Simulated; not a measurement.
# Nb4Ni4Si4, a composed functional: a self-consistent calculation at fixed positions

Program: an electronic-structure code (development build), plane waves with its own PAW datasets. The cell is a known structure type with other elements put in, then strained and with its atoms displaced. It was generated, and needn't be a real material.

## Input

Lengths are in Å, energies in eV and positions fractional. Keys for the starting density, mixing and convergence are left out.

```yaml
crystal:
  lattice:
    - [6.143249, -0.003698, 0.000474]
    - [-0.002202, 3.663391, -0.000376]
    - [0.000544, -0.000724, 7.041117]
  atoms:
    - { symbol: Nb, position: [0.050955, 0.157291, 0.188465] }
    - { symbol: Nb, position: [0.475693, 0.754934, 0.689979] }
    - { symbol: Nb, position: [0.514922, 0.265842, 0.351326] }
    - { symbol: Nb, position: [0.927663, 0.713161, 0.817886] }
    - { symbol: Ni, position: [0.142349, 0.301867, 0.56914] }
    - { symbol: Ni, position: [0.336495, 0.723527, 0.105257] }
    - { symbol: Ni, position: [0.656323, 0.219906, 0.937153] }
    - { symbol: Ni, position: [0.864812, 0.790111, 0.453458] }
    - { symbol: Si, position: [0.765854, 0.254436, 0.600849] }
    - { symbol: Si, position: [0.745846, 0.792381, 0.170183] }
    - { symbol: Si, position: [0.227083, 0.169992, 0.841974] }
    - { symbol: Si, position: [0.227203, 0.706884, 0.349742] }
kpoints:
  mp_grid: { grid: [3, 5, 3], shift: [0.0, 0.5, 0.0] }
magnetization:
  spin_polarized: false
scf:
  occupations: { method: fermi_dirac }
  lower_state_search: "off"
hamiltonian:
  pseudopotentials: { kind: paw }
  xc: { exchange: { rpbe: 0.24, pbe: 0.76 }, correlation: pbe }
basis:
  ecutwfc: 420
```

## Result

- Free energy: -44127.6986 eV per cell, -3677.3082 eV per atom (its zero depends on the PAW datasets)
- Energy extrapolated to zero smearing: -44127.5746 eV per cell
- Valence electrons: 140
- k-points at the start of the run: 23
- Spin: not polarised

Electrons near each atom are the smooth valence density's integral over a sphere (radii in Å: Nb 1.40, Ni 1.38, Si 1.40). The spheres may overlap, only waves up to 11 Å⁻¹ are summed, and the values aren't ionic charges.

| Atom | Electrons |
|---|---|
| Nb 1 | 11.84 |
| Nb 2 | 11.51 |
| Nb 3 | 11.71 |
| Nb 4 | 11.63 |
| Ni 5 | 18.42 |
| Ni 6 | 18.34 |
| Ni 7 | 17.90 |
| Ni 8 | 18.60 |
| Si 9 | 4.50 |
| Si 10 | 4.13 |
| Si 11 | 4.13 |
| Si 12 | 5.20 |

Long-wave Fourier components of the smooth valence density, as its integral over the cell times exp(-iG·r), in electrons:

| h k l | d, Å | Re | Im |
|---|---|---|---|
| 0 0 1 | 7.041 | -5.76 | -1.25 |
| 1 0 0 | 6.143 | 3.16 | -0.15 |
| 1 0 1 | 4.629 | -26.1 | 2.50 |
| 1 0 -1 | 4.629 | -8.78 | -0.06 |
| 0 1 0 | 3.663 | 2.25 | 1.63 |
| 0 0 2 | 3.521 | 14.7 | -4.21 |
| 0 1 -1 | 3.250 | 0.88 | 4.39 |
| 0 1 1 | 3.250 | 5.86 | -4.66 |
| 1 -1 0 | 3.148 | 2.40 | 6.58 |
| 1 1 0 | 3.145 | 1.80 | 9.90 |
| 2 0 0 | 3.072 | 2.15 | 1.26 |
| 1 0 2 | 3.055 | -30.3 | 5.94 |
| 1 0 -2 | 3.054 | 38.5 | 9.40 |
| 1 -1 1 | 2.874 | -32.2 | -5.47 |

This state isn't known to be the ground state.
